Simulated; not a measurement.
# Se8Mg2Sc4S, a composed functional: a self-consistent calculation at fixed positions

Program: an electronic-structure code (development build), plane waves with its own PAW datasets. The cell is a crystal's, with a point defect. It was generated, and needn't be a real material.

## Input

Lengths are in Å, energies in eV and positions fractional. Keys for the starting density, mixing and convergence are left out.

```yaml
crystal:
  lattice:
    - [0.043556, 5.576104, 5.524295]
    - [5.554937, 0.007089, 5.560762]
    - [5.691074, 5.748708, -0.129048]
  atoms:
    - { symbol: Se, position: [0.358313, 0.406922, 0.407859] }
    - { symbol: Se, position: [0.357346, 0.857045, 0.893567] }
    - { symbol: Se, position: [0.35633, 0.43342, 0.825462] }
    - { symbol: Se, position: [0.915682, 0.390771, 0.837876] }
    - { symbol: Se, position: [0.799311, 0.394555, 0.348738] }
    - { symbol: Se, position: [0.861098, 0.852437, 0.88388] }
    - { symbol: Se, position: [0.380132, 0.841354, 0.412485] }
    - { symbol: Se, position: [0.828512, 0.877345, 0.416903] }
    - { symbol: Mg, position: [0.98737, 0.005797, 0.033276] }
    - { symbol: Mg, position: [0.285614, 0.206528, 0.256534] }
    - { symbol: Sc, position: [0.655205, 0.581222, 0.624224] }
    - { symbol: Sc, position: [0.153603, 0.642775, 0.626426] }
    - { symbol: Sc, position: [0.621967, 0.634595, 0.112445] }
    - { symbol: Sc, position: [0.592945, 0.124579, 0.64746] }
    - { symbol: S, position: [0.238867, 0.644658, 0.140365] }
kpoints:
  mp_grid: { grid: [3, 3, 3], shift: [0.5, 0.0, 0.5] }
magnetization:
  spin_polarized: false
scf:
  occupations: { method: cold, width: 0.2507 }
  lower_state_search: "off"
hamiltonian:
  pseudopotentials: { kind: paw }
  xc: { exchange: { rpw86: 0.39, pbe: 0.61 }, correlation: lda }
basis:
  ecutwfc: 420
```

## Result

- Free energy: -57646.2139 eV per cell, -3843.0809 eV per atom (its zero depends on the PAW datasets)
- Energy extrapolated to zero smearing: -57646.2220 eV per cell
- Valence electrons: 198
- k-points at the start of the run: 14
- Spin: not polarised

Electrons near each atom are the smooth valence density's integral over a sphere (radii in Å: Se 1.40, Mg 1.40, Sc 1.40, S 1.32). The spheres may overlap, only waves up to 11 Å⁻¹ are summed, and the values aren't ionic charges.

| Atom | Electrons |
|---|---|
| Se 1 | 15.32 |
| Se 2 | 15.54 |
| Se 3 | 15.37 |
| Se 4 | 15.17 |
| Se 5 | 15.25 |
| Se 6 | 15.21 |
| Se 7 | 15.32 |
| Se 8 | 15.20 |
| Mg 9 | 9.11 |
| Mg 10 | 8.80 |
| Sc 11 | 9.53 |
| Sc 12 | 9.96 |
| Sc 13 | 9.67 |
| Sc 14 | 9.48 |
| S 15 | 5.78 |

Long-wave Fourier components of the smooth valence density, as its integral over the cell times exp(-iG·r), in electrons:

| h k l | d, Å | Re | Im |
|---|---|---|---|
| 0 0 1 | 6.660 | -9.52 | 9.61 |
| 1 1 1 | 6.460 | -10.3 | -15.4 |
| 0 1 0 | 6.449 | -17.5 | 20.8 |
| 1 0 0 | 6.394 | -11.7 | 0.01 |
| 1 0 1 | 5.655 | 16.5 | 1.50 |
| 1 1 0 | 5.605 | 8.13 | 3.64 |
| 0 1 1 | 5.599 | 4.23 | 0.28 |
| 1 1 2 | 4.043 | 16.3 | -2.05 |
| 0 1 -1 | 4.040 | 15.0 | 10.6 |
| 1 0 -1 | 3.993 | 18.5 | -7.21 |
| 1 2 1 | 3.930 | 14.0 | 4.15 |
| 2 1 1 | 3.924 | 20.9 | -13.2 |
| 1 -1 0 | 3.917 | 11.0 | 6.23 |
| 1 0 2 | 3.467 | 6.76 | 8.49 |

This state isn't known to be the ground state.
